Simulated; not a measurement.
# CsHgF3, a composed functional: a self-consistent calculation at fixed positions

Program: an electronic-structure code (development build), plane waves with its own PAW datasets. The cell is strained, with displaced atoms. It was generated, and needn't be a real material.

## Input

Lengths are in Å, energies in eV and positions fractional. Keys for the starting density, mixing and convergence are left out.

```yaml
crystal:
  lattice:
    - [4.639704, -0.088607, 0.046304]
    - [-0.088607, 4.774166, -0.033644]
    - [0.046304, -0.033644, 4.712975]
  atoms:
    - { symbol: Cs, position: [0.013077, 0.075691, 0.009593] }
    - { symbol: Hg, position: [0.412737, 0.502485, 0.478653] }
    - { symbol: F, position: [0.934577, 0.531024, 0.556722] }
    - { symbol: F, position: [0.44501, 0.021846, 0.420059] }
    - { symbol: F, position: [0.479979, 0.534631, 0.976023] }
kpoints:
  mp_grid: { grid: [2, 2, 2], shift: [0, 0, 0] }
magnetization:
  spin_polarized: false
scf:
  occupations: { method: fermi_dirac }
hamiltonian:
  pseudopotentials: { kind: paw }
  xc:
    exchange: pbe
    correlation: pbe
    exx: { coeff: 0.165, omega: 0.158 }
basis:
  ecutwfc: 420
```

## Result

The hybrid ran on the mesh above. Its free energy and density were then corrected to a 4×4×4 mesh, by adding the change that a PBE run showed between the two meshes.

- Free energy: -21915.5129 eV per cell, -4383.1026 eV per atom (its zero depends on the PAW datasets)
- Valence electrons: 50
- k-points at the start of the run: 8
- Spin: not polarised

Electrons near each atom are the smooth valence density's integral over a sphere (radii in Å: Cs 1.40, Hg 1.40, F 0.96). The spheres may overlap, only waves up to 11 Å⁻¹ are summed, and the values aren't ionic charges.

| Atom | Electrons |
|---|---|
| Cs 1 | 6.69 |
| Hg 2 | 18.26 |
| F 3 | 6.66 |
| F 4 | 6.67 |
| F 5 | 6.66 |

Long-wave Fourier components of the smooth valence density, as the integral over the cell of the density times exp(-iG·r), in electrons:

| h k l | d, Å | Re | Im |
|---|---|---|---|
| 0 1 0 | 4.771 | -17.4 | -0.54 |
| 0 0 1 | 4.712 | -15.7 | -2.37 |
| 1 0 0 | 4.637 | -14.8 | -9.18 |
| 1 -1 0 | 3.389 | 10.5 | 4.62 |
| 0 1 -1 | 3.376 | 12.4 | 3.05 |
| 1 0 1 | 3.337 | 6.46 | 10.5 |
| 0 1 1 | 3.330 | 10.2 | -5.01 |
| 1 0 -1 | 3.273 | 11.5 | 0.50 |
| 1 1 0 | 3.265 | 8.85 | 1.94 |
| 1 -1 1 | 2.783 | 6.14 | 1.52 |
| 1 -1 -1 | 2.721 | 5.03 | 1.45 |
| 1 1 1 | 2.689 | 7.19 | -5.43 |
| 1 1 -1 | 2.678 | 5.89 | -5.45 |
| 0 2 0 | 2.386 | 24.1 | -6.63 |

This state isn't known to be the ground state.
